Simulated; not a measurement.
# I8Fe4, PBE: a self-consistent calculation at fixed positions

Program: an electronic-structure code (development build), plane waves with its own PAW datasets. The cell is a known structure type with other elements put in, then strained and with its atoms displaced. It was generated, and needn't be a real material.

## Input

Lengths are in Å, energies in eV and positions fractional. Keys for the starting density, mixing and convergence are left out.

```yaml
crystal:
  lattice:
    - [6.768175, -0.047724, 0.246166]
    - [-3.425418, 5.771872, -0.31358]
    - [0.400521, -0.357894, 10.415155]
  atoms:
    - { symbol: I, position: [0.837423, 0.672142, 0.242534] }
    - { symbol: I, position: [0.173923, 0.860976, 0.742659] }
    - { symbol: I, position: [0.3415, 0.167521, 0.227537] }
    - { symbol: I, position: [0.155466, 0.299425, 0.751845] }
    - { symbol: I, position: [0.841311, 0.181806, 0.243892] }
    - { symbol: I, position: [0.672773, 0.852547, 0.753492] }
    - { symbol: I, position: [0.986354, 0.964289, 0.997486] }
    - { symbol: I, position: [0.98843, 0.009744, 0.516453] }
    - { symbol: Fe, position: [0.338679, 0.719037, 0.06475] }
    - { symbol: Fe, position: [0.682171, 0.353605, 0.573305] }
    - { symbol: Fe, position: [0.303304, 0.649404, 0.429564] }
    - { symbol: Fe, position: [0.66294, 0.346122, 0.940354] }
kpoints:
  mp_grid: { grid: [3, 3, 2], shift: [0.0, 0.5, 0.0] }
magnetization:
  spin_polarized: false
scf:
  occupations: { method: cold, width: 0.1515 }
  lower_state_search: "off"
hamiltonian:
  pseudopotentials: { kind: paw }
  xc: pbe
basis:
  ecutwfc: 420
```

## Result

- Free energy: -77997.4225 eV per cell, -6499.7852 eV per atom (its zero depends on the PAW datasets)
- Energy extrapolated to zero smearing: -77997.4026 eV per cell
- Valence electrons: 200
- k-points at the start of the run: 10
- Spin: not polarised

Electrons near each atom are the smooth valence density's integral over a sphere (radii in Å: I 1.40, Fe 1.40). The spheres may overlap, only waves up to 11 Å⁻¹ are summed, and the values aren't ionic charges.

| Atom | Electrons |
|---|---|
| I 1 | 14.99 |
| I 2 | 15.02 |
| I 3 | 14.97 |
| I 4 | 15.03 |
| I 5 | 14.99 |
| I 6 | 15.02 |
| I 7 | 15.03 |
| I 8 | 15.04 |
| Fe 9 | 14.73 |
| Fe 10 | 14.72 |
| Fe 11 | 14.72 |
| Fe 12 | 14.73 |

Long-wave Fourier components of the smooth valence density, as its integral over the cell times exp(-iG·r), in electrons:

| h k l | d, Å | Re | Im |
|---|---|---|---|
| 0 0 1 | 10.377 | 4.29 | 1.87 |
| 1 -1 0 | 5.847 | 13.2 | -6.23 |
| 1 0 0 | 5.794 | 18.7 | 2.22 |
| 0 1 0 | 5.738 | 20.3 | 0.69 |
| 1 -1 1 | 5.322 | -4.72 | 0.20 |
| 0 0 2 | 5.188 | -18.3 | -9.98 |
| 0 1 -1 | 5.169 | 7.04 | -2.91 |
| 1 0 1 | 5.124 | -1.96 | 2.64 |
| 1 0 -1 | 4.996 | -7.91 | -0.62 |
| 1 -1 -1 | 4.893 | 4.19 | -14.2 |
| 0 1 1 | 4.885 | 4.14 | 9.88 |
| 1 -1 2 | 4.085 | -15.3 | -2.05 |
| 0 1 -2 | 3.983 | -7.10 | 13.4 |
| 1 0 2 | 3.924 | -3.47 | 0.59 |

This state isn't known to be the ground state.
